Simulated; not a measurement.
# V2Cl2O2, LDA +U with spin-orbit coupling: a self-consistent calculation at fixed positions

Program: an electronic-structure code (development build), plane waves with its own PAW datasets. The cell is strained, with displaced atoms. It was generated, and needn't be a real material.

## Input

Lengths are in Å, energies in eV and positions fractional. Keys for the starting density, mixing and convergence are left out.

```yaml
crystal:
  lattice:
    - [3.825939, -0.021475, 0.142872]
    - [-0.018748, 3.078949, 0.035413]
    - [0.298974, 0.084884, 7.877576]
  atoms:
    - { symbol: V, position: [0.982546, 0.501598, 0.103656], spin: 2, spin_axis: [0.99929, -0.00561, 0.03732] }
    - { symbol: V, position: [0.509057, 0.978201, 0.877673], spin: 2, spin_axis: [0.99929, -0.00561, 0.03732] }
    - { symbol: Cl, position: [0.021641, 0.019406, 0.329471] }
    - { symbol: Cl, position: [0.512387, 0.490291, 0.677775] }
    - { symbol: O, position: [0.981872, 0.986787, 0.963527] }
    - { symbol: O, position: [0.516184, 0.491408, 0.038689] }
kpoints:
  mp_grid: { grid: [5, 6, 3], shift: [0.5, 0.0, 0.0] }
magnetization:
  noncollinear: true
  spin_orbit: true
scf:
  occupations: { method: methfessel_paxton, width: 0.0112 }
hamiltonian:
  pseudopotentials: { kind: paw_fr }
  xc: lda
  hubbard:
    projectors: all-electron-ortho-atomic
    sites: [{ species: V, l: d, u_eff: 4.28 }]
basis:
  ecutwfc: 420
```

## Result

- Free energy: -8918.9400 eV per cell, -1486.4900 eV per atom (its zero depends on the PAW datasets)
- Energy extrapolated to zero smearing: -8918.9400 eV per cell
- Valence electrons: 52
- k-points at the start of the run: 90
- Spin: spinor wavefunctions
- Total spin moment of the cell: about (1.1, 3.8, -0.6) μB

Electrons near each atom are the smooth valence density's integral over a sphere (radii in Å: V 1.40, Cl 1.28, O 0.95). The spheres may overlap, only waves up to 11 Å⁻¹ are summed, and the values aren't ionic charges. The spin moments are the program's own, under a smooth weight round each atom that overlaps its neighbours', so an atom can show some of a neighbour's spin and they needn't add up to the total.

| Atom | Electrons | Spin moment (x, y, z), μB |
|---|---|---|
| V 1 | 13.12 | 0.46, 1.60, -0.28 |
| V 2 | 12.95 | 0.44, 1.64, -0.26 |
| Cl 3 | 6.28 | 0.01, 0.04, -0.01 |
| Cl 4 | 6.39 | 0.02, 0.09, -0.01 |
| O 5 | 5.86 | 0.10, 0.36, -0.06 |
| O 6 | 5.82 | 0.09, 0.33, -0.06 |

Eigenvalues of the Hubbard occupation matrices (spin and orbital together):

- V 1 3d: 0.07 0.09 0.11 0.15 0.20 0.24 0.26 0.30 0.98 0.99
- V 2 3d: 0.07 0.09 0.10 0.15 0.20 0.25 0.26 0.32 0.98 0.99

Long-wave Fourier components of the smooth valence density, as its integral over the cell times exp(-iG·r), in electrons:

| h k l | d, Å | Re | Im |
|---|---|---|---|
| 0 0 1 | 7.859 | 23.4 | 1.05 |
| 0 0 2 | 3.930 | 6.53 | 0.53 |
| 1 0 0 | 3.817 | -0.11 | 2.39 |
| 1 0 1 | 3.540 | -0.09 | -14.8 |
| 1 0 -1 | 3.336 | 0.99 | 18.5 |
| 0 1 0 | 3.078 | -0.13 | 0.68 |
| 0 1 1 | 2.889 | -1.83 | 7.70 |
| 1 0 2 | 2.848 | 3.09 | -5.40 |
| 0 1 -1 | 2.844 | 0.22 | -5.21 |
| 1 0 -2 | 2.640 | 1.20 | 7.60 |
| 0 0 3 | 2.620 | 3.94 | -1.91 |
| 0 1 2 | 2.451 | -2.37 | 21.5 |
| 1 -1 0 | 2.412 | -1.43 | -0.31 |
| 0 1 -2 | 2.397 | -0.38 | -20.2 |

This state isn't known to be the ground state.
